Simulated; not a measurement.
# Ru4Y2, r2SCAN: a self-consistent calculation at fixed positions

Program: an electronic-structure code (development build), plane waves with its own PAW datasets. The cell is a known structure type with other elements put in, at an estimated volume. It was generated, and needn't be a real material.

## Input

Lengths are in Å, energies in eV and positions fractional. Keys for the starting density, mixing and convergence are left out.

```yaml
crystal:
  lattice:
    - [0.0, 3.701402, 3.701402]
    - [3.701402, 0.0, 3.701402]
    - [3.701402, 3.701402, 0.0]
  atoms:
    - { symbol: Ru, position: [0.625, 0.625, 0.625] }
    - { symbol: Ru, position: [0.125, 0.625, 0.625] }
    - { symbol: Ru, position: [0.625, 0.625, 0.125] }
    - { symbol: Ru, position: [0.625, 0.125, 0.625] }
    - { symbol: "Y", position: [0.0, 0.0, 0.0] }
    - { symbol: "Y", position: [0.25, 0.25, 0.25] }
kpoints:
  mp_grid: { grid: [4, 4, 4], shift: [0.0, 0.0, 0.0] }
magnetization:
  spin_polarized: false
scf:
  occupations: { method: fermi_dirac }
  lower_state_search: "off"
hamiltonian:
  pseudopotentials: { kind: paw }
  xc: r2scan
basis:
  ecutwfc: 500
```

## Result

- Free energy: -31283.9415 eV per cell, -5213.9902 eV per atom (its zero depends on the PAW datasets)
- Energy extrapolated to zero smearing: -31283.8264 eV per cell
- Valence electrons: 86
- k-points at the start of the run: 8
- Spin: not polarised

Electrons near each atom are the smooth valence density's integral over a sphere (radii in Å: Ru 1.40, Y 1.40). The spheres may overlap, only waves up to 11 Å⁻¹ are summed, and the values aren't ionic charges.

| Atom | Electrons |
|---|---|
| Ru 1 | 15.41 |
| Ru 2 | 15.41 |
| Ru 3 | 15.41 |
| Ru 4 | 15.41 |
| Y 5 | 9.07 |
| Y 6 | 9.07 |

Long-wave Fourier components of the smooth valence density, as the integral over the cell of the density times exp(-iG·r), in electrons:

| h k l | d, Å | Re | Im |
|---|---|---|---|
| 0 0 1 | 4.274 | -10.1 | 10.1 |
| 0 1 0 | 4.274 | -10.1 | 10.1 |
| 1 0 0 | 4.274 | -10.1 | 10.1 |
| 1 1 1 | 4.274 | -10.1 | -10.1 |
| 0 1 -1 | 2.617 | 8.67 | 0.00 |
| 1 0 -1 | 2.617 | 8.67 | 0.00 |
| 1 1 2 | 2.617 | 8.67 | 0.00 |
| 1 2 1 | 2.617 | 8.67 | 0.00 |
| 1 -1 0 | 2.617 | 8.67 | 0.00 |
| 2 1 1 | 2.617 | 8.67 | 0.00 |
| 0 1 2 | 2.232 | 13.2 | 13.2 |
| 0 2 1 | 2.232 | 13.2 | 13.2 |
| 1 0 2 | 2.232 | 13.2 | 13.2 |
| 1 1 -1 | 2.232 | 13.2 | -13.2 |

This state isn't known to be the ground state.
